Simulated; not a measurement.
# PdLi2O2, HSE06: a self-consistent calculation at fixed positions

Program: an electronic-structure code (development build), plane waves with its own PAW datasets. The cell matches entry 1528454 of the Crystallography Open Database, at 0.970 times its volume per atom.

## Input

Lengths are in Å, energies in eV and positions fractional. Keys for the starting density, mixing and convergence are left out.

```yaml
crystal:
  lattice:
    - [0.0, 2.945073, 0.0]
    - [3.702378, 0.0, 0.0]
    - [1.851189, 1.472537, -4.629952]
  atoms:
    - { symbol: Pd, position: [0.0, 0.0, 0.0], spin: 1.0 }
    - { symbol: Li, position: [0.265, 0.265, 0.47] }
    - { symbol: Li, position: [0.735, 0.735, 0.53] }
    - { symbol: O, position: [0.643, 0.143, 0.714] }
    - { symbol: O, position: [0.357, 0.857, 0.286] }
kpoints:
  mp_grid: { grid: [4, 3, 2], shift: [0, 0, 0] }
magnetization:
  spin_polarized: true
scf:
  occupations: { method: cold, width: 0.0536 }
hamiltonian:
  pseudopotentials: { kind: paw }
  xc: hse06
basis:
  ecutwfc: 420
```

## Result

The hybrid ran on the mesh above. Its free energy and density were then corrected to a 6×5×4 mesh, by adding the change that a PBE run showed between the two meshes.

- Free energy: -8520.9784 eV per cell, -1704.1957 eV per atom (its zero depends on the PAW datasets)
- Valence electrons: 36
- k-points at the start of the run: 14
- Spin: collinear, with every site's spin moment under 0.01 μB

Electrons near each atom are the smooth valence density's integral over a sphere (radii in Å: Pd 1.40, Li 1.40, O 0.95). The spheres may overlap, only waves up to 11 Å⁻¹ are summed, and the values aren't ionic charges.

| Atom | Electrons |
|---|---|
| Pd 1 | 17.86 |
| Li 2 | 4.07 |
| Li 3 | 4.07 |
| O 4 | 5.81 |
| O 5 | 5.81 |

Long-wave Fourier components of the smooth valence density, as its integral over the cell times exp(-iG·r), in electrons:

| h k l | d, Å | Re | Im |
|---|---|---|---|
| 0 0 1 | 4.630 | 7.73 | 0.00 |
| 0 1 0 | 3.438 | 18.3 | 0.00 |
| 0 1 1 | 3.438 | 18.3 | 0.00 |
| 1 0 1 | 2.807 | 5.34 | 0.00 |
| 1 0 0 | 2.807 | 5.34 | 0.00 |
| 0 1 -1 | 2.371 | 3.35 | 0.00 |
| 0 1 2 | 2.371 | 3.35 | 0.00 |
| 0 0 2 | 2.315 | 5.72 | 0.00 |
| 1 1 1 | 2.305 | 5.02 | 0.00 |
| 1 -1 0 | 2.305 | 5.02 | 0.00 |
| 1 0 2 | 2.131 | 15.2 | 0.00 |
| 1 0 -1 | 2.131 | 15.2 | 0.00 |
| 1 1 2 | 2.063 | 6.26 | 0.00 |
| 1 -1 1 | 2.063 | 6.26 | 0.00 |

This state isn't known to be the ground state.
